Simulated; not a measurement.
# TbAu2ClN4, a composed functional: a self-consistent calculation at fixed positions

Program: an electronic-structure code (development build), plane waves with its own PAW datasets. The cell is a known structure type with other elements put in, then strained and with its atoms displaced. It was generated, and needn't be a real material.

## Input

Lengths are in Å, energies in eV and positions fractional. Keys for the starting density, mixing and convergence are left out.

```yaml
crystal:
  lattice:
    - [3.766764, -0.075455, -0.07242]
    - [-0.075455, 3.744035, -8.4e-05]
    - [-0.167099, -0.000193, 8.65425]
  atoms:
    - { symbol: Tb, position: [0.985865, 0.022597, 0.008584] }
    - { symbol: Au, position: [0.496332, 0.519547, 0.712431] }
    - { symbol: Au, position: [0.480419, 0.494509, 0.284874] }
    - { symbol: Cl, position: [0.014776, 0.981511, 0.501065] }
    - { symbol: "N", position: [0.511367, 0.019728, 0.852549] }
    - { symbol: "N", position: [0.003993, 0.538227, 0.852952] }
    - { symbol: "N", position: [0.513565, 0.001181, 0.162671] }
    - { symbol: "N", position: [0.981013, 0.517826, 0.156704] }
kpoints:
  mp_grid: { grid: [5, 5, 2], shift: [0.0, 0.0, 0.5] }
magnetization:
  spin_polarized: false
scf:
  occupations: { method: fermi_dirac, width: 0.027 }
  lower_state_search: "off"
hamiltonian:
  pseudopotentials: { kind: paw }
  xc:
    exchange: { pbe: { weight: 1.0, kappa: 0.489, mu: 0.1419 } }
    correlation: lda
basis:
  ecutwfc: 420
```

## Result

- Free energy: -38735.8752 eV per cell, -4841.9844 eV per atom (its zero depends on the PAW datasets)
- Energy extrapolated to zero smearing: -38735.8428 eV per cell
- Valence electrons: 84
- k-points at the start of the run: 25
- Spin: not polarised

Electrons near each atom are the smooth valence density's integral over a sphere (radii in Å: Tb 1.40, Au 1.40, Cl 1.28, N 1.02). The spheres may overlap, only waves up to 11 Å⁻¹ are summed, and the values aren't ionic charges.

| Atom | Electrons |
|---|---|
| Tb 1 | 17.34 |
| Au 2 | 17.66 |
| Au 3 | 17.78 |
| Cl 4 | 6.11 |
| N 5 | 4.60 |
| N 6 | 4.59 |
| N 7 | 4.67 |
| N 8 | 4.67 |

Long-wave Fourier components of the smooth valence density, as its integral over the cell times exp(-iG·r), in electrons:

| h k l | d, Å | Re | Im |
|---|---|---|---|
| 0 0 1 | 8.649 | 14.0 | -1.39 |
| 0 0 2 | 4.325 | -12.7 | -1.64 |
| 1 0 0 | 3.762 | -9.06 | -0.23 |
| 0 1 0 | 3.742 | -9.02 | 0.65 |
| 1 0 -1 | 3.500 | 15.4 | 3.13 |
| 0 1 -1 | 3.436 | 16.4 | -1.54 |
| 0 1 1 | 3.433 | 12.2 | -2.66 |
| 1 0 1 | 3.402 | 13.8 | 1.81 |
| 1 0 -2 | 2.894 | 33.9 | 2.82 |
| 0 0 3 | 2.883 | 9.47 | 0.03 |
| 0 1 -2 | 2.831 | 33.0 | -1.49 |
| 0 1 2 | 2.828 | 34.2 | -3.03 |
| 1 0 2 | 2.786 | 34.7 | 0.89 |
| 1 -1 0 | 2.708 | 22.2 | 3.03 |

This state isn't known to be the ground state.
